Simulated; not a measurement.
# NAu3Al2, HSE06: a self-consistent calculation at fixed positions

Program: an electronic-structure code (development build), plane waves with its own PAW datasets. The cell is a known structure type with other elements put in, at an estimated volume. It was generated, and needn't be a real material.

## Input

Lengths are in Å, energies in eV and positions fractional. Keys for the starting density, mixing and convergence are left out.

```yaml
crystal:
  lattice:
    - [5.331337, 0.0, 0.0]
    - [-2.665669, 4.617078, 0.0]
    - [0.0, 0.0, 3.665912]
  atoms:
    - { symbol: "N", position: [0.0, 0.0, 0.0] }
    - { symbol: Au, position: [0.5, 0.0, 0.5] }
    - { symbol: Au, position: [0.5, 0.5, 0.5] }
    - { symbol: Au, position: [0.0, 0.5, 0.5] }
    - { symbol: Al, position: [0.66667, 0.33333, 0.0] }
    - { symbol: Al, position: [0.33333, 0.66667, 0.0] }
kpoints:
  mp_grid: { grid: [2, 2, 3], shift: [0, 0, 0] }
magnetization:
  spin_polarized: false
scf:
  occupations: { method: fermi_dirac, width: 0.0326 }
hamiltonian:
  pseudopotentials: { kind: paw }
  xc: hse06
basis:
  ecutwfc: 420
```

## Result

The hybrid ran on the mesh above. Its free energy and density were then corrected to a 4×4×5 mesh, by adding the change that a PBE run showed between the two meshes.

- Free energy: -40908.6254 eV per cell, -6818.1042 eV per atom (its zero depends on the PAW datasets)
- Valence electrons: 68
- k-points at the start of the run: 4
- Spin: not polarised

Electrons near each atom are the smooth valence density's integral over a sphere (radii in Å: N 1.02, Au 1.40, Al 1.40). The spheres may overlap, only waves up to 11 Å⁻¹ are summed, and the values aren't ionic charges.

| Atom | Electrons |
|---|---|
| N 1 | 4.19 |
| Au 2 | 18.37 |
| Au 3 | 18.37 |
| Au 4 | 18.37 |
| Al 5 | 3.03 |
| Al 6 | 3.03 |

Long-wave Fourier components of the smooth valence density, as its integral over the cell times exp(-iG·r), in electrons:

| h k l | d, Å | Re | Im |
|---|---|---|---|
| 0 1 0 | 4.617 | -12.4 | 0.00 |
| 1 -1 0 | 4.617 | -12.4 | 0.00 |
| 1 0 0 | 4.617 | -12.4 | 0.00 |
| 0 0 1 | 3.666 | -35.0 | 0.00 |
| 0 1 1 | 2.871 | 13.9 | 0.00 |
| 0 1 -1 | 2.871 | 13.9 | 0.00 |
| 1 0 1 | 2.871 | 13.9 | 0.00 |
| 1 0 -1 | 2.871 | 13.9 | 0.00 |
| 1 -1 1 | 2.871 | 13.9 | 0.00 |
| 1 -1 -1 | 2.871 | 13.9 | 0.00 |
| 1 1 0 | 2.666 | -6.91 | 0.00 |
| 1 -2 0 | 2.666 | -6.91 | 0.00 |
| 2 -1 0 | 2.666 | -6.91 | 0.00 |
| 0 2 0 | 2.308 | 28.8 | 0.00 |

This state isn't known to be the ground state.
